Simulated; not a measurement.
# Zr2O2S2, PBE0: a self-consistent calculation at fixed positions

Program: an electronic-structure code (development build), plane waves with its own PAW datasets. The cell is a known structure type with other elements put in, then strained and with its atoms displaced. It was generated, and needn't be a real material.

## Input

Lengths are in Å, energies in eV and positions fractional. Keys for the starting density, mixing and convergence are left out.

```yaml
crystal:
  lattice:
    - [3.561335, 0.106675, 0.054226]
    - [0.106675, 3.61384, -0.04576]
    - [0.094454, -0.079709, 6.208685]
  atoms:
    - { symbol: Zr, position: [0.959561, 0.481297, 0.206987] }
    - { symbol: Zr, position: [0.509823, 0.992436, 0.783692] }
    - { symbol: O, position: [0.984781, 0.002717, 0.989195] }
    - { symbol: O, position: [0.498262, 0.481451, 0.996327] }
    - { symbol: S, position: [0.016291, 0.482586, 0.65343] }
    - { symbol: S, position: [0.526645, 0.030444, 0.359036] }
kpoints:
  mp_grid: { grid: [3, 3, 2], shift: [0, 0, 0] }
magnetization:
  spin_polarized: false
scf:
  occupations: { method: cold, width: 0.0358 }
hamiltonian:
  pseudopotentials: { kind: paw }
  xc: pbe0
basis:
  ecutwfc: 420
```

## Result

The hybrid ran on the mesh above. Its free energy and density were then corrected to a 5×5×3 mesh, by adding the change that a PBE run showed between the two meshes.

- Free energy: -11321.3944 eV per cell, -1886.8991 eV per atom (its zero depends on the PAW datasets)
- Valence electrons: 48
- k-points at the start of the run: 10
- Spin: not polarised

Electrons near each atom are the smooth valence density's integral over a sphere (radii in Å: Zr 1.40, O 0.95, S 1.32). The spheres may overlap, only waves up to 11 Å⁻¹ are summed, and the values aren't ionic charges.

| Atom | Electrons |
|---|---|
| Zr 1 | 10.03 |
| Zr 2 | 10.07 |
| O 3 | 5.81 |
| O 4 | 5.81 |
| S 5 | 5.60 |
| S 6 | 5.62 |

Long-wave Fourier components of the smooth valence density, as the integral over the cell of the density times exp(-iG·r), in electrons:

| h k l | d, Å | Re | Im |
|---|---|---|---|
| 0 0 1 | 6.205 | 9.96 | 0.90 |
| 0 1 0 | 3.608 | 0.04 | -2.21 |
| 1 0 0 | 3.555 | -0.20 | 2.85 |
| 0 1 -1 | 3.156 | 0.68 | -7.71 |
| 1 0 1 | 3.128 | 2.14 | -6.13 |
| 0 0 2 | 3.102 | -2.97 | 0.33 |
| 0 1 1 | 3.083 | -1.57 | 7.13 |
| 1 0 -1 | 3.044 | -1.27 | 7.43 |
| 1 1 0 | 2.612 | -5.26 | -0.17 |
| 1 -1 0 | 2.460 | -4.61 | 0.23 |
| 1 1 1 | 2.411 | 6.42 | -0.18 |
| 1 1 -1 | 2.404 | 8.73 | 0.18 |
| 0 1 -2 | 2.384 | 0.13 | -7.47 |
| 1 0 2 | 2.375 | 0.01 | -7.44 |

This state isn't known to be the ground state.
